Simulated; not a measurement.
# CoCe7O16, r2SCAN: a self-consistent calculation at fixed positions

Program: an electronic-structure code (development build), plane waves with its own PAW datasets. The cell is a crystal's, with a point defect. It was generated, and needn't be a real material.

## Input

Lengths are in Å, energies in eV and positions fractional. Keys for the starting density, mixing and convergence are left out.

```yaml
crystal:
  lattice:
    - [0.0, 5.45396752, 5.45396752]
    - [5.45396752, 0.0, 5.45396752]
    - [5.45396752, 5.45396752, 0.0]
  atoms:
    - { symbol: Co, position: [0.0, 0.0, 0.0], spin: 4.0 }
    - { symbol: Ce, position: [0.0, 0.0, 0.5] }
    - { symbol: Ce, position: [0.0, 0.5, 0.0] }
    - { symbol: Ce, position: [0.0, 0.5, 0.5] }
    - { symbol: Ce, position: [0.5, 0.0, 0.0] }
    - { symbol: Ce, position: [0.5, 0.0, 0.5] }
    - { symbol: Ce, position: [0.5, 0.5, 0.0] }
    - { symbol: Ce, position: [0.5, 0.5, 0.5] }
    - { symbol: O, position: [0.125, 0.125, 0.125] }
    - { symbol: O, position: [0.125, 0.125, 0.625] }
    - { symbol: O, position: [0.125, 0.625, 0.125] }
    - { symbol: O, position: [0.125, 0.625, 0.625] }
    - { symbol: O, position: [0.625, 0.125, 0.125] }
    - { symbol: O, position: [0.625, 0.125, 0.625] }
    - { symbol: O, position: [0.625, 0.625, 0.125] }
    - { symbol: O, position: [0.625, 0.625, 0.625] }
    - { symbol: O, position: [0.375, 0.375, 0.375] }
    - { symbol: O, position: [0.375, 0.375, 0.875] }
    - { symbol: O, position: [0.375, 0.875, 0.375] }
    - { symbol: O, position: [0.375, 0.875, 0.875] }
    - { symbol: O, position: [0.875, 0.375, 0.375] }
    - { symbol: O, position: [0.875, 0.375, 0.875] }
    - { symbol: O, position: [0.875, 0.875, 0.375] }
    - { symbol: O, position: [0.875, 0.875, 0.875] }
kpoints:
  mp_grid: { grid: [3, 3, 3], shift: [0.0, 0.0, 0.0] }
magnetization:
  spin_polarized: true
scf:
  occupations: { method: fermi_dirac, width: 0.0277 }
hamiltonian:
  pseudopotentials: { kind: paw }
  xc: r2scan
basis:
  ecutwfc: 500
total_charge: -1
```

## Result

- Free energy: -60381.9074 eV per cell, -2515.9128 eV per atom (its zero depends on the PAW datasets)
- Energy extrapolated to zero smearing: -60381.9074 eV per cell
- Valence electrons: 198
- k-points at the start of the run: 14 (the crystal's symmetry wasn't imposed)
- Spin: collinear
- Total spin moment of the cell: about 4.0 μB

Electrons near each atom are the smooth valence density's integral over a sphere (radii in Å: Co 1.39, Ce 1.40, O 0.95). The spheres may overlap, only waves up to 11 Å⁻¹ are summed, and the values aren't ionic charges. The spin moments are the program's own, from other spheres that don't overlap.

| Atom | Electrons | Spin moment, μB |
|---|---|---|
| Co 1 | 15.61 | 2.96 |
| Ce 2 | 9.38 | -0.01 |
| Ce 3 | 9.38 | -0.01 |
| Ce 4 | 9.38 | -0.01 |
| Ce 5 | 9.38 | -0.01 |
| Ce 6 | 9.38 | -0.01 |
| Ce 7 | 9.38 | -0.01 |
| Ce 8 | 9.40 | 0.00 |
| O 9 | 5.66 | 0.12 |
| O 10 | 5.66 | 0.12 |
| O 11 | 5.66 | 0.12 |
| O 12 | 5.73 | 0.01 |
| O 13 | 5.66 | 0.12 |
| O 14 | 5.73 | 0.01 |
| O 15 | 5.73 | 0.01 |
| O 16 | 5.73 | 0.01 |
| O 17 | 5.73 | 0.01 |
| O 18 | 5.73 | 0.01 |
| O 19 | 5.73 | 0.01 |
| O 20 | 5.66 | 0.12 |
| O 21 | 5.73 | 0.01 |
| O 22 | 5.66 | 0.12 |
| O 23 | 5.66 | 0.12 |
| O 24 | 5.66 | 0.12 |

Long-wave Fourier components of the smooth valence density, as its integral over the cell times exp(-iG·r), in electrons:

| h k l | d, Å | Re | Im |
|---|---|---|---|
| 0 0 1 | 6.298 | 6.23 | 0.00 |
| 0 1 0 | 6.298 | 6.23 | 0.00 |
| 1 0 0 | 6.298 | 6.23 | 0.00 |
| 1 1 1 | 6.298 | 6.23 | 0.00 |
| 0 1 1 | 5.454 | 6.48 | 0.00 |
| 1 0 1 | 5.454 | 6.48 | 0.00 |
| 1 1 0 | 5.454 | 6.50 | 0.00 |
| 0 1 -1 | 3.857 | 7.21 | 0.00 |
| 1 0 -1 | 3.857 | 7.21 | 0.00 |
| 1 1 2 | 3.857 | 7.17 | 0.00 |
| 1 -1 0 | 3.857 | 7.17 | 0.00 |
| 1 2 1 | 3.857 | 7.21 | 0.00 |
| 2 1 1 | 3.857 | 7.21 | 0.00 |
| 0 1 2 | 3.289 | 7.58 | 0.00 |

This state isn't known to be the ground state. An open f shell has many self-consistent states, and a run often ends in a higher one.
